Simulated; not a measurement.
# HfLi2F6, r2SCAN: a self-consistent calculation at fixed positions

Program: an electronic-structure code (development build), plane waves with its own PAW datasets. The cell matches entry 4331655 of the Crystallography Open Database, at 1.047 times its volume per atom.

## Input

Lengths are in Å, energies in eV and positions fractional. Keys for the starting density, mixing and convergence are left out.

```yaml
crystal:
  lattice:
    - [2.525562, 4.374399, 0.0]
    - [-2.525562, 4.374399, 0.0]
    - [0.0, 0.0, 4.716163]
  atoms:
    - { symbol: Hf, position: [0.0, 0.0, 0.0] }
    - { symbol: Li, position: [0.3333, 0.3334, 0.5] }
    - { symbol: Li, position: [0.6667, 0.6666, 0.5] }
    - { symbol: F, position: [0.0, 0.3278, 0.2554] }
    - { symbol: F, position: [0.6722, 0.0, 0.2554] }
    - { symbol: F, position: [0.3278, 0.6722, 0.2554] }
    - { symbol: F, position: [0.6722, 0.3278, 0.7446] }
    - { symbol: F, position: [0.3278, 0.0, 0.7446] }
    - { symbol: F, position: [0.0, 0.6722, 0.7446] }
kpoints:
  mp_grid: { grid: [4, 4, 4], shift: [0.0, 0.0, 0.5] }
magnetization:
  spin_polarized: false
scf:
  occupations: { method: methfessel_paxton, width: 0.0609 }
  lower_state_search: "off"
hamiltonian:
  pseudopotentials: { kind: paw }
  xc: r2scan
basis:
  ecutwfc: 500
```

## Result

- Free energy: -21017.7486 eV per cell, -2335.3054 eV per atom (its zero depends on the PAW datasets)
- Energy extrapolated to zero smearing: -21017.7486 eV per cell
- Valence electrons: 74
- k-points at the start of the run: 20
- Spin: not polarised

Electrons near each atom are the smooth valence density's integral over a sphere (radii in Å: Hf 1.40, Li 1.40, F 0.96). The spheres may overlap, only waves up to 11 Å⁻¹ are summed, and the values aren't ionic charges.

| Atom | Electrons |
|---|---|
| Hf 1 | 24.15 |
| Li 2 | 3.25 |
| Li 3 | 3.25 |
| F 4 | 6.77 |
| F 5 | 6.77 |
| F 6 | 6.77 |
| F 7 | 6.77 |
| F 8 | 6.77 |
| F 9 | 6.77 |

Long-wave Fourier components of the smooth valence density, as its integral over the cell times exp(-iG·r), in electrons:

| h k l | d, Å | Re | Im |
|---|---|---|---|
| 0 0 1 | 4.716 | 15.4 | 0.00 |
| 0 1 0 | 4.374 | 19.2 | 0.00 |
| 1 0 0 | 4.374 | 19.2 | 0.00 |
| 1 1 0 | 4.374 | 19.2 | 0.00 |
| 0 1 1 | 3.207 | 19.8 | 0.00 |
| 0 1 -1 | 3.207 | 19.8 | 0.00 |
| 1 0 1 | 3.207 | 19.8 | 0.00 |
| 1 0 -1 | 3.207 | 19.8 | 0.00 |
| 1 1 1 | 3.207 | 19.8 | 0.00 |
| 1 1 -1 | 3.207 | 19.8 | 0.00 |
| 1 -1 0 | 2.526 | 3.86 | 0.00 |
| 1 2 0 | 2.526 | 3.86 | 0.00 |
| 2 1 0 | 2.526 | 3.86 | 0.00 |
| 0 0 2 | 2.358 | -10.4 | 0.00 |

This state isn't known to be the ground state.
